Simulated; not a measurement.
# C2Cl2O4Pb2, r2SCAN: a self-consistent calculation at fixed positions

Program: an electronic-structure code (development build), plane waves with its own PAW datasets. The cell is a slab in vacuum. It was generated, and needn't be a real material.

## Input

Lengths are in Å, energies in eV and positions fractional. Keys for the starting density, mixing and convergence are left out.

```yaml
crystal:
  lattice:
    - [4.235251, 0.0, 0.0]
    - [0.003639, -4.266637, 0.0]
    - [0.0, 0.0, 25.52827277]
  atoms:
    - { symbol: C, position: [0.454843, 0.747399, 0.56346847] }
    - { symbol: C, position: [0.735533, 0.47026, 0.56320957] }
    - { symbol: Cl, position: [0.275628, 0.270699, 0.33296416] }
    - { symbol: Cl, position: [0.762234, 0.773534, 0.41959481] }
    - { symbol: O, position: [0.433871, 0.900543, 0.60514498] }
    - { symbol: O, position: [0.298159, 0.760525, 0.52085851] }
    - { symbol: O, position: [0.742819, 0.298084, 0.52182894] }
    - { symbol: O, position: [0.900827, 0.450317, 0.60534664] }
    - { symbol: Pb, position: [0.904667, 0.909987, 0.66703584] }
    - { symbol: Pb, position: [0.280812, 0.295648, 0.46047173] }
kpoints:
  mp_grid: { grid: [4, 4, 1], shift: [0.0, 0.5, 0.0] }
magnetization:
  spin_polarized: false
scf:
  occupations: { method: fermi_dirac }
  lower_state_search: "off"
hamiltonian:
  pseudopotentials: { kind: paw }
  xc: r2scan
efield:
  axis: 3
  dipole_correction: true
  amplitude: -0.136
basis:
  ecutwfc: 500
```

## Result

- Free energy: -28784.1461 eV per cell, -2878.4146 eV per atom (its zero depends on the PAW datasets)
- Energy extrapolated to zero smearing: -28784.0200 eV per cell
- Valence electrons: 74
- k-points at the start of the run: 8
- Spin: not polarised

Electrons near each atom are the smooth valence density's integral over a sphere (radii in Å: C 1.06, Cl 1.28, O 0.95, Pb 1.40). The spheres may overlap, only waves up to 11 Å⁻¹ are summed, and the values aren't ionic charges.

| Atom | Electrons |
|---|---|
| C 1 | 5.40 |
| C 2 | 5.21 |
| Cl 3 | 5.90 |
| Cl 4 | 6.14 |
| O 5 | 5.97 |
| O 6 | 5.93 |
| O 7 | 5.90 |
| O 8 | 5.91 |
| Pb 9 | 11.73 |
| Pb 10 | 11.69 |

Long-wave Fourier components of the smooth valence density, as its integral over the cell times exp(-iG·r), in electrons:

| h k l | d, Å | Re | Im |
|---|---|---|---|
| 0 0 1 | 25.528 | -58.4 | 11.2 |
| 0 0 2 | 12.764 | 24.8 | -13.7 |
| 0 0 3 | 8.509 | 0.79 | 6.93 |
| 0 0 4 | 6.382 | -5.36 | 2.35 |
| 0 0 5 | 5.106 | -2.56 | -7.28 |
| 0 1 0 | 4.267 | 0.82 | -0.03 |
| 0 0 6 | 4.255 | 6.72 | 6.46 |
| 1 0 0 | 4.235 | 0.51 | -0.68 |
| 0 1 1 | 4.208 | -7.74 | 7.23 |
| 0 1 -1 | 4.208 | 12.9 | -5.19 |
| 1 0 1 | 4.178 | -7.43 | 7.84 |
| 1 0 -1 | 4.178 | 12.9 | -4.46 |
| 0 1 2 | 4.047 | 2.75 | -8.55 |
| 0 1 -2 | 4.047 | -20.5 | 1.63 |

This state isn't known to be the ground state.
